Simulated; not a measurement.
# Cs2Ge4, a composed functional: a self-consistent calculation at fixed positions

Program: an electronic-structure code (development build), plane waves with its own PAW datasets. The cell is a known structure type with other elements put in, at an estimated volume. It was generated, and needn't be a real material.

## Input

Lengths are in Å, energies in eV and positions fractional. Keys for the starting density, mixing and convergence are left out.

```yaml
crystal:
  lattice:
    - [4.406885, 0.0, 0.0]
    - [2.203442, -8.665477, 0.0]
    - [0.0, 0.0, -4.256277]
  atoms:
    - { symbol: Cs, position: [0.10358, 0.79284, 0.75] }
    - { symbol: Cs, position: [0.89642, 0.20716, 0.25] }
    - { symbol: Ge, position: [0.7473, 0.5054, 0.75] }
    - { symbol: Ge, position: [0.2527, 0.4946, 0.25] }
    - { symbol: Ge, position: [0.44727, 0.10546, 0.75] }
    - { symbol: Ge, position: [0.55273, 0.89454, 0.25] }
kpoints:
  mp_grid: { grid: [3, 1, 3], shift: [0, 0, 0] }
magnetization:
  spin_polarized: false
scf:
  occupations: { method: gaussian, width: 0.0964 }
hamiltonian:
  pseudopotentials: { kind: paw }
  xc:
    exchange: pbe
    correlation: pbe
    exx: { coeff: 0.285, omega: 0.335 }
basis:
  ecutwfc: 420
```

## Result

The hybrid ran on the mesh above. Its free energy and density were then corrected to a 4×2×4 mesh, by adding the change that a PBE run showed between the two meshes.

- Free energy: -28530.5794 eV per cell, -4755.0966 eV per atom (its zero depends on the PAW datasets)
- Valence electrons: 74
- k-points at the start of the run: 4
- Spin: not polarised

Electrons near each atom are the smooth valence density's integral over a sphere (radii in Å: Cs 1.40, Ge 1.40). The spheres may overlap, only waves up to 11 Å⁻¹ are summed, and the values aren't ionic charges.

| Atom | Electrons |
|---|---|
| Cs 1 | 6.79 |
| Cs 2 | 6.79 |
| Ge 3 | 12.53 |
| Ge 4 | 12.53 |
| Ge 5 | 12.72 |
| Ge 6 | 12.72 |

Long-wave Fourier components of the smooth valence density, as its integral over the cell times exp(-iG·r), in electrons:

| h k l | d, Å | Re | Im |
|---|---|---|---|
| 0 1 0 | 8.665 | -1.44 | 0.00 |
| 0 2 0 | 4.333 | 19.6 | 0.00 |
| 1 0 0 | 4.271 | -14.1 | 0.00 |
| 1 1 0 | 4.271 | -14.1 | 0.00 |
| 0 1 1 | 3.820 | 4.23 | 0.00 |
| 0 1 -1 | 3.820 | -4.23 | 0.00 |
| 1 -1 0 | 3.504 | -13.2 | 0.00 |
| 1 2 0 | 3.504 | -13.2 | 0.00 |
| 0 2 1 | 3.036 | 16.9 | 0.00 |
| 0 2 -1 | 3.036 | -16.9 | 0.00 |
| 1 0 1 | 3.015 | -9.11 | 0.00 |
| 1 0 -1 | 3.015 | 9.11 | 0.00 |
| 1 1 1 | 3.015 | 9.13 | 0.00 |
| 1 1 -1 | 3.015 | -9.13 | 0.00 |

This state isn't known to be the ground state.
